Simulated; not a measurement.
# PtAu2, HSE06: a self-consistent calculation at fixed positions

Program: an electronic-structure code (development build), plane waves with its own PAW datasets. The cell is a known structure type with other elements put in, at an estimated volume. It was generated, and needn't be a real material.

## Input

Lengths are in Å, energies in eV and positions fractional. Keys for the starting density, mixing and convergence are left out.

```yaml
crystal:
  lattice:
    - [0.0, 2.923012, 2.923012]
    - [2.923012, 0.0, 2.923012]
    - [2.923012, 2.923012, 0.0]
  atoms:
    - { symbol: Pt, position: [0.0, 0.0, 0.0] }
    - { symbol: Au, position: [0.25, 0.25, 0.25] }
    - { symbol: Au, position: [0.75, 0.75, 0.75] }
kpoints:
  mp_grid: { grid: [3, 3, 3], shift: [0, 0, 0] }
magnetization:
  spin_polarized: false
scf:
  occupations: { method: fermi_dirac, width: 0.1267 }
hamiltonian:
  pseudopotentials: { kind: paw }
  xc: hse06
basis:
  ecutwfc: 420
```

## Result

The hybrid ran on the mesh above. Its free energy and density were then corrected to a 5×5×5 mesh, by adding the change that a PBE run showed between the two meshes.

- Free energy: -38827.7068 eV per cell, -12942.5689 eV per atom (its zero depends on the PAW datasets)
- Valence electrons: 56
- k-points at the start of the run: 4
- Spin: not polarised

Electrons near each atom are the smooth valence density's integral over a sphere (radii in Å: Pt 1.40, Au 1.40). The spheres may overlap, only waves up to 11 Å⁻¹ are summed, and the values aren't ionic charges.

| Atom | Electrons |
|---|---|
| Pt 1 | 17.60 |
| Au 2 | 18.21 |
| Au 3 | 18.21 |

Long-wave Fourier components of the smooth valence density, as its integral over the cell times exp(-iG·r), in electrons:

| h k l | d, Å | Re | Im |
|---|---|---|---|
| 0 1 0 | 3.375 | 12.0 | 0.00 |
| 1 0 0 | 3.375 | 12.0 | 0.00 |
| 0 0 1 | 3.375 | 12.0 | 0.00 |
| 1 1 1 | 3.375 | 12.0 | 0.00 |
| 0 1 1 | 2.923 | -12.2 | 0.00 |
| 1 0 1 | 2.923 | -12.2 | 0.00 |
| 1 1 0 | 2.923 | -12.2 | 0.00 |
| 1 -1 0 | 2.067 | 21.7 | 0.00 |
| 0 1 -1 | 2.067 | 21.7 | 0.00 |
| 1 0 -1 | 2.067 | 21.7 | 0.00 |
| 1 2 1 | 2.067 | 21.7 | 0.00 |
| 2 1 1 | 2.067 | 21.7 | 0.00 |
| 1 1 2 | 2.067 | 21.7 | 0.00 |
| 0 2 1 | 1.763 | 4.94 | 0.00 |

This state isn't known to be the ground state.
